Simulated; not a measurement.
# OsNa, r2SCAN: a self-consistent calculation at fixed positions

Program: an electronic-structure code (development build), plane waves with its own PAW datasets. The cell is a known structure type with other elements put in, at an estimated volume. It was generated, and needn't be a real material.

## Input

Lengths are in Å, energies in eV and positions fractional. Keys for the starting density, mixing and convergence are left out.

```yaml
crystal:
  lattice:
    - [0.0, 2.39727723, 2.39727723]
    - [2.39727723, 0.0, 2.39727723]
    - [2.39727723, 2.39727723, 0.0]
  atoms:
    - { symbol: Os, position: [0.0, 0.0, 0.0] }
    - { symbol: Na, position: [0.5, 0.5, 0.5] }
kpoints:
  mp_grid: { grid: [6, 6, 6], shift: [0.0, 0.0, 0.0] }
magnetization:
  spin_polarized: false
scf:
  occupations: { method: cold, width: 0.2725 }
  lower_state_search: "off"
hamiltonian:
  pseudopotentials: { kind: paw }
  xc: r2scan
basis:
  ecutwfc: 500
```

## Result

- Free energy: -12879.4630 eV per cell, -6439.7315 eV per atom (its zero depends on the PAW datasets)
- Energy extrapolated to zero smearing: -12879.4568 eV per cell
- Valence electrons: 25
- k-points at the start of the run: 16
- Spin: not polarised

Electrons near each atom are the smooth valence density's integral over a sphere (radii in Å: Os 1.40, Na 1.40). The spheres may overlap, only waves up to 11 Å⁻¹ are summed, and the values aren't ionic charges.

| Atom | Electrons |
|---|---|
| Os 1 | 14.72 |
| Na 2 | 9.77 |

Long-wave Fourier components of the smooth valence density, as its integral over the cell times exp(-iG·r), in electrons:

| h k l | d, Å | Re | Im |
|---|---|---|---|
| 0 0 1 | 2.768 | 1.93 | 0.00 |
| 0 1 0 | 2.768 | 1.93 | 0.00 |
| 1 0 0 | 2.768 | 1.93 | 0.00 |
| 1 1 1 | 2.768 | 1.93 | 0.00 |
| 0 1 1 | 2.397 | 12.9 | 0.00 |
| 1 0 1 | 2.397 | 12.9 | 0.00 |
| 1 1 0 | 2.397 | 12.9 | 0.00 |
| 0 1 -1 | 1.695 | 8.24 | 0.00 |
| 1 0 -1 | 1.695 | 8.24 | 0.00 |
| 1 1 2 | 1.695 | 8.24 | 0.00 |
| 1 -1 0 | 1.695 | 8.24 | 0.00 |
| 1 2 1 | 1.695 | 8.24 | 0.00 |
| 2 1 1 | 1.695 | 8.24 | 0.00 |
| 0 1 2 | 1.446 | -1.47 | 0.00 |

This state isn't known to be the ground state.
